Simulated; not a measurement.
# O4Hg2Cs4, PBE: a self-consistent calculation at fixed positions

Program: an electronic-structure code (development build), plane waves with its own PAW datasets. The cell is a slab in vacuum. It was generated, and needn't be a real material.

## Input

Lengths are in Å, energies in eV and positions fractional. Keys for the starting density, mixing and convergence are left out.

```yaml
crystal:
  lattice:
    - [7.713136, 0.0, 0.0]
    - [1.255463, 4.138998, 0.0]
    - [0.0, 0.0, 21.02504788]
  atoms:
    - { symbol: O, position: [0.678839, 0.139684, 0.37440218] }
    - { symbol: O, position: [0.500983, 0.235224, 0.56861877] }
    - { symbol: O, position: [0.180101, 0.906369, 0.42499258] }
    - { symbol: O, position: [0.990407, 0.081573, 0.61825488] }
    - { symbol: Hg, position: [0.906499, 0.042497, 0.39783709] }
    - { symbol: Hg, position: [0.737492, 0.201228, 0.58123486] }
    - { symbol: Cs, position: [0.275815, 0.322016, 0.33753602] }
    - { symbol: Cs, position: [0.143098, 0.463734, 0.52905261] }
    - { symbol: Cs, position: [0.550952, 0.74585, 0.46855348] }
    - { symbol: Cs, position: [0.375468, 0.865575, 0.66246398] }
kpoints:
  mp_grid: { grid: [3, 4, 1], shift: [0.5, 0.0, 0.0] }
magnetization:
  spin_polarized: false
scf:
  occupations: { method: fermi_dirac }
hamiltonian:
  pseudopotentials: { kind: paw }
  xc: pbe
basis:
  ecutwfc: 420
```

## Result

- Free energy: -52577.5099 eV per cell, -5257.7510 eV per atom (its zero depends on the PAW datasets)
- Energy extrapolated to zero smearing: -52577.5098 eV per cell
- Valence electrons: 100
- k-points at the start of the run: 7
- Spin: not polarised

Electrons near each atom are the smooth valence density's integral over a sphere (radii in Å: O 0.95, Hg 1.40, Cs 1.40). The spheres may overlap, only waves up to 11 Å⁻¹ are summed, and the values aren't ionic charges.

| Atom | Electrons |
|---|---|
| O 1 | 5.74 |
| O 2 | 5.73 |
| O 3 | 5.55 |
| O 4 | 5.52 |
| Hg 5 | 19.18 |
| Hg 6 | 19.12 |
| Cs 7 | 6.70 |
| Cs 8 | 6.73 |
| Cs 9 | 6.73 |
| Cs 10 | 6.69 |

Long-wave Fourier components of the smooth valence density, as its integral over the cell times exp(-iG·r), in electrons:

| h k l | d, Å | Re | Im |
|---|---|---|---|
| 0 0 1 | 21.025 | -79.0 | -2.74 |
| 0 0 2 | 10.512 | 31.1 | 2.57 |
| 1 0 0 | 7.381 | 5.25 | 13.1 |
| 0 0 3 | 7.008 | 13.2 | 1.27 |
| 1 0 1 | 6.964 | -6.78 | -21.8 |
| 1 0 -1 | 6.964 | -2.89 | -4.98 |
| 1 0 2 | 6.041 | 6.17 | 23.1 |
| 1 0 -2 | 6.041 | -1.85 | -1.74 |
| 0 0 4 | 5.256 | -34.2 | -6.86 |
| 1 0 3 | 5.082 | -2.24 | -11.4 |
| 1 0 -3 | 5.082 | 10.7 | 11.0 |
| 1 0 4 | 4.282 | -2.63 | -7.59 |
| 1 0 -4 | 4.282 | -20.7 | -21.8 |
| 0 0 5 | 4.205 | 33.4 | 11.0 |

This state isn't known to be the ground state.
